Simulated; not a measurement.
# Sc2In2Ag4, PBE: a self-consistent calculation at fixed positions

Program: an electronic-structure code (development build), plane waves with its own PAW datasets. The cell is strained, with displaced atoms. It was generated, and needn't be a real material.

## Input

Lengths are in Å, energies in eV and positions fractional. Keys for the starting density, mixing and convergence are left out.

```yaml
crystal:
  lattice:
    - [-6.717123, 3.251078, 3.362347]
    - [3.306115, -0.002996, 3.26045]
    - [3.361028, 3.313921, -0.05791]
  atoms:
    - { symbol: Sc, position: [0.244379, 0.741366, 0.752575] }
    - { symbol: Sc, position: [0.746563, 0.249141, 0.255428] }
    - { symbol: In, position: [0.003381, 0.010432, 0.005012] }
    - { symbol: In, position: [0.498729, 0.508753, 0.500036] }
    - { symbol: Ag, position: [0.129488, 0.372623, 0.376044] }
    - { symbol: Ag, position: [0.625225, 0.88252, 0.868529] }
    - { symbol: Ag, position: [0.38152, 0.127178, 0.127356] }
    - { symbol: Ag, position: [0.865742, 0.625565, 0.624791] }
kpoints:
  mp_grid: { grid: [3, 5, 5], shift: [0.0, 0.0, 0.0] }
magnetization:
  spin_polarized: false
scf:
  occupations: { method: fermi_dirac }
  lower_state_search: "off"
hamiltonian:
  pseudopotentials: { kind: paw }
  xc: pbe
basis:
  ecutwfc: 420
```

## Result

- Free energy: -45831.7810 eV per cell, -5728.9726 eV per atom (its zero depends on the PAW datasets)
- Energy extrapolated to zero smearing: -45831.7367 eV per cell
- Valence electrons: 124
- k-points at the start of the run: 38
- Spin: not polarised

Electrons near each atom are the smooth valence density's integral over a sphere (radii in Å: Sc 1.40, In 1.40, Ag 1.40). The spheres may overlap, only waves up to 11 Å⁻¹ are summed, and the values aren't ionic charges.

| Atom | Electrons |
|---|---|
| Sc 1 | 9.57 |
| Sc 2 | 9.59 |
| In 3 | 11.60 |
| In 4 | 11.63 |
| Ag 5 | 18.24 |
| Ag 6 | 18.23 |
| Ag 7 | 18.24 |
| Ag 8 | 18.23 |

Long-wave Fourier components of the smooth valence density, as the integral over the cell of the density times exp(-iG·r), in electrons:

| h k l | d, Å | Re | Im |
|---|---|---|---|
| 1 0 0 | 7.665 | -1.46 | 0.56 |
| 0 0 1 | 4.014 | -0.83 | 0.03 |
| 1 -1 -1 | 4.004 | -0.78 | -0.21 |
| 0 1 0 | 3.967 | 0.15 | -0.88 |
| 1 0 -1 | 3.884 | 4.53 | -0.65 |
| 2 0 0 | 3.833 | 1.75 | -1.24 |
| 1 -1 0 | 3.800 | 3.53 | 1.00 |
| 0 1 1 | 3.794 | 2.56 | -1.45 |
| 2 -1 -1 | 3.345 | -23.9 | 1.72 |
| 1 1 0 | 3.300 | -23.9 | 0.55 |
| 1 0 1 | 3.299 | -23.8 | -0.43 |
| 2 0 -1 | 3.092 | 1.62 | 1.42 |
| 2 -1 0 | 3.028 | 2.83 | 0.31 |
| 1 1 1 | 3.007 | 0.68 | 0.45 |

This state isn't known to be the ground state.
